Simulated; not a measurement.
# Pt3Ce3Mg3, PBE: a self-consistent calculation at fixed positions

Program: an electronic-structure code (development build), plane waves with its own PAW datasets. The cell is a slab in vacuum. It was generated, and needn't be a real material.

## Input

Lengths are in Å, energies in eV and positions fractional. Keys for the starting density, mixing and convergence are left out.

```yaml
crystal:
  lattice:
    - [4.151099, 0.0, 0.0]
    - [-0.00068, 7.574482, 0.0]
    - [0.0, 0.0, 15.487521]
  atoms:
    - { symbol: Pt, position: [0.013083, 0.944219, 0.052195] }
    - { symbol: Ce, position: [0.988392, 0.778513, 0.227358] }
    - { symbol: Ce, position: [0.997075, 0.234753, 0.297646] }
    - { symbol: Ce, position: [0.016316, 0.344704, 0.074444] }
    - { symbol: Mg, position: [0.41981, 0.599703, 0.37723] }
    - { symbol: Mg, position: [0.49409, 0.04817, 0.144398] }
    - { symbol: Mg, position: [0.483327, 0.645129, 0.057253] }
    - { symbol: Pt, position: [0.46182, 0.972664, 0.338245] }
    - { symbol: Pt, position: [0.484334, 0.449263, 0.188383] }
kpoints:
  mp_grid: { grid: [4, 3, 1], shift: [0.5, 0.5, 0.0] }
magnetization:
  spin_polarized: false
scf:
  occupations: { method: fermi_dirac }
  lower_state_search: "off"
hamiltonian:
  pseudopotentials: { kind: paw }
  xc: pbe
basis:
  ecutwfc: 420
```

## Result

- Free energy: -63069.1983 eV per cell, -7007.6887 eV per atom (its zero depends on the PAW datasets)
- Energy extrapolated to zero smearing: -63068.7646 eV per cell
- Valence electrons: 120
- k-points at the start of the run: 6
- Spin: not polarised

Electrons near each atom are the smooth valence density's integral over a sphere (radii in Å: Pt 1.40, Ce 1.40, Mg 1.40). The spheres may overlap, only waves up to 11 Å⁻¹ are summed, and the values aren't ionic charges.

| Atom | Electrons |
|---|---|
| Pt 1 | 16.89 |
| Ce 2 | 9.33 |
| Ce 3 | 9.33 |
| Ce 4 | 9.44 |
| Mg 5 | 8.78 |
| Mg 6 | 9.14 |
| Mg 7 | 9.04 |
| Pt 8 | 16.91 |
| Pt 9 | 17.04 |

Long-wave Fourier components of the smooth valence density, as the integral over the cell of the density times exp(-iG·r), in electrons:

| h k l | d, Å | Re | Im |
|---|---|---|---|
| 0 0 1 | 15.488 | 30.8 | -82.6 |
| 0 0 2 | 7.744 | -13.3 | -18.3 |
| 0 1 0 | 7.574 | 9.15 | 5.00 |
| 0 1 1 | 6.804 | 0.88 | -3.91 |
| 0 1 -1 | 6.804 | 0.63 | 4.35 |
| 0 1 2 | 5.415 | -0.26 | 14.6 |
| 0 1 -2 | 5.415 | 8.30 | -0.08 |
| 0 0 3 | 5.162 | 15.8 | -20.8 |
| 0 1 3 | 4.266 | 24.8 | 2.37 |
| 0 1 -3 | 4.266 | 12.1 | 13.9 |
| 1 0 0 | 4.151 | -15.6 | -10.9 |
| 1 0 1 | 4.010 | 4.77 | 18.3 |
| 1 0 -1 | 4.010 | 19.3 | -15.7 |
| 0 0 4 | 3.872 | -12.3 | -22.8 |

This state isn't known to be the ground state. Spin polarisation was switched off, and a magnetic state may lie much lower.
